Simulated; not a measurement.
# LuS2Cs, r2SCAN: a self-consistent calculation at fixed positions

Program: an electronic-structure code (development build), plane waves with its own PAW datasets. The cell is a known structure type with other elements put in, at an estimated volume, with no exact symmetry. It was generated, and needn't be a real material.

## Input

Lengths are in Å, energies in eV and positions fractional. Keys for the starting density, mixing and convergence are left out.

```yaml
crystal:
  lattice:
    - [2.02254279, 3.57787229, 0.03492405]
    - [-2.00276097, 3.56645081, -0.02338053]
    - [0.10461985, -2.36872821, 7.68925667]
  atoms:
    - { symbol: Lu, position: [0.511263, 0.467108, 0.505671] }
    - { symbol: S, position: [0.171115, 0.257818, 0.701446] }
    - { symbol: S, position: [0.74947, 0.752473, 0.303755] }
    - { symbol: Cs, position: [0.960845, 0.014437, 0.999358] }
kpoints:
  mp_grid: { grid: [5, 5, 3], shift: [0.0, 0.0, 0.5] }
magnetization:
  spin_polarized: false
scf:
  occupations: { method: gaussian, width: 0.1606 }
  lower_state_search: "off"
hamiltonian:
  pseudopotentials: { kind: paw }
  xc: r2scan
basis:
  ecutwfc: 500
```

## Result

- Free energy: -22249.2285 eV per cell, -5562.3071 eV per atom (its zero depends on the PAW datasets)
- Energy extrapolated to zero smearing: -22249.2285 eV per cell
- Valence electrons: 46
- k-points at the start of the run: 38
- Spin: not polarised

Electrons near each atom are the smooth valence density's integral over a sphere (radii in Å: Lu 1.40, S 1.32, Cs 1.40). The spheres may overlap, only waves up to 11 Å⁻¹ are summed, and the values aren't ionic charges.

| Atom | Electrons |
|---|---|
| Lu 1 | 22.70 |
| S 2 | 5.41 |
| S 3 | 5.38 |
| Cs 4 | 6.74 |

Long-wave Fourier components of the smooth valence density, as its integral over the cell times exp(-iG·r), in electrons:

| h k l | d, Å | Re | Im |
|---|---|---|---|
| 0 0 1 | 7.691 | -19.2 | 0.90 |
| 0 0 2 | 3.845 | 17.6 | -1.14 |
| 1 1 -1 | 3.528 | -13.8 | -2.42 |
| 1 0 0 | 3.488 | -13.0 | 2.69 |
| 0 1 0 | 3.446 | -14.3 | -4.13 |
| 1 1 0 | 3.415 | 15.6 | 1.67 |
| 0 1 -1 | 3.369 | 15.3 | 4.14 |
| 1 0 -1 | 3.337 | 15.5 | -1.47 |
| 1 0 1 | 3.038 | 24.7 | 0.02 |
| 1 1 -2 | 3.033 | 24.8 | 5.26 |
| 0 1 1 | 2.960 | 24.7 | 2.39 |
| 1 1 1 | 2.829 | -11.4 | -0.73 |
| 0 1 -2 | 2.820 | -10.4 | -4.82 |
| 1 0 -2 | 2.760 | -12.2 | 1.11 |

This state isn't known to be the ground state.
